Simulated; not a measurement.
# Zn2Si2Eu2, PBE: a self-consistent calculation at fixed positions

Program: an electronic-structure code (development build), plane waves with its own PAW datasets. The cell matches entry 1527808 of the Crystallography Open Database, at 1.025 times its volume per atom.

## Input

Lengths are in Å, energies in eV and positions fractional. Keys for the starting density, mixing and convergence are left out.

```yaml
crystal:
  lattice:
    - [2.169032, 3.756873, 0.0]
    - [-2.169032, 3.756873, 0.0]
    - [0.0, 0.0, 8.688229]
  atoms:
    - { symbol: Zn, position: [0.3333, 0.3334, 0.25] }
    - { symbol: Zn, position: [0.6666, 0.6667, 0.75] }
    - { symbol: Si, position: [0.3333, 0.3334, 0.75] }
    - { symbol: Si, position: [0.6666, 0.6667, 0.25] }
    - { symbol: Eu, position: [0.0, 0.0, 0.0] }
    - { symbol: Eu, position: [0.0, 0.0, 0.5] }
kpoints:
  mp_grid: { grid: [5, 5, 2], shift: [0.0, 0.0, 0.5] }
magnetization:
  spin_polarized: false
scf:
  occupations: { method: fermi_dirac }
  lower_state_search: "off"
hamiltonian:
  pseudopotentials: { kind: paw }
  xc: pbe
basis:
  ecutwfc: 420
```

## Result

- Free energy: -25432.3684 eV per cell, -4238.7281 eV per atom (its zero depends on the PAW datasets)
- Energy extrapolated to zero smearing: -25431.4472 eV per cell
- Valence electrons: 66
- k-points at the start of the run: 9
- Spin: not polarised

Electrons near each atom are the smooth valence density's integral over a sphere (radii in Å: Zn 1.40, Si 1.40, Eu 1.40). The spheres may overlap, only waves up to 11 Å⁻¹ are summed, and the values aren't ionic charges.

| Atom | Electrons |
|---|---|
| Zn 1 | 11.38 |
| Zn 2 | 11.38 |
| Si 3 | 3.24 |
| Si 4 | 3.24 |
| Eu 5 | 14.64 |
| Eu 6 | 14.64 |

Long-wave Fourier components of the smooth valence density, as its integral over the cell times exp(-iG·r), in electrons:

| h k l | d, Å | Re | Im |
|---|---|---|---|
| 0 0 2 | 4.344 | 0.59 | 0.00 |
| 0 1 0 | 3.757 | 11.6 | 0.00 |
| 1 0 0 | 3.757 | 11.6 | 0.00 |
| 1 1 0 | 3.757 | 11.6 | 0.00 |
| 0 1 1 | 3.448 | -13.0 | 0.00 |
| 0 1 -1 | 3.448 | 13.0 | 0.00 |
| 1 0 1 | 3.448 | -13.0 | 0.00 |
| 1 0 -1 | 3.448 | 13.0 | 0.00 |
| 1 1 1 | 3.448 | 13.0 | 0.00 |
| 1 1 -1 | 3.448 | -13.0 | 0.00 |
| 0 1 2 | 2.842 | 27.3 | 0.00 |
| 0 1 -2 | 2.842 | 27.3 | 0.00 |
| 1 0 2 | 2.842 | 27.3 | 0.00 |
| 1 0 -2 | 2.842 | 27.3 | 0.00 |

This state isn't known to be the ground state.
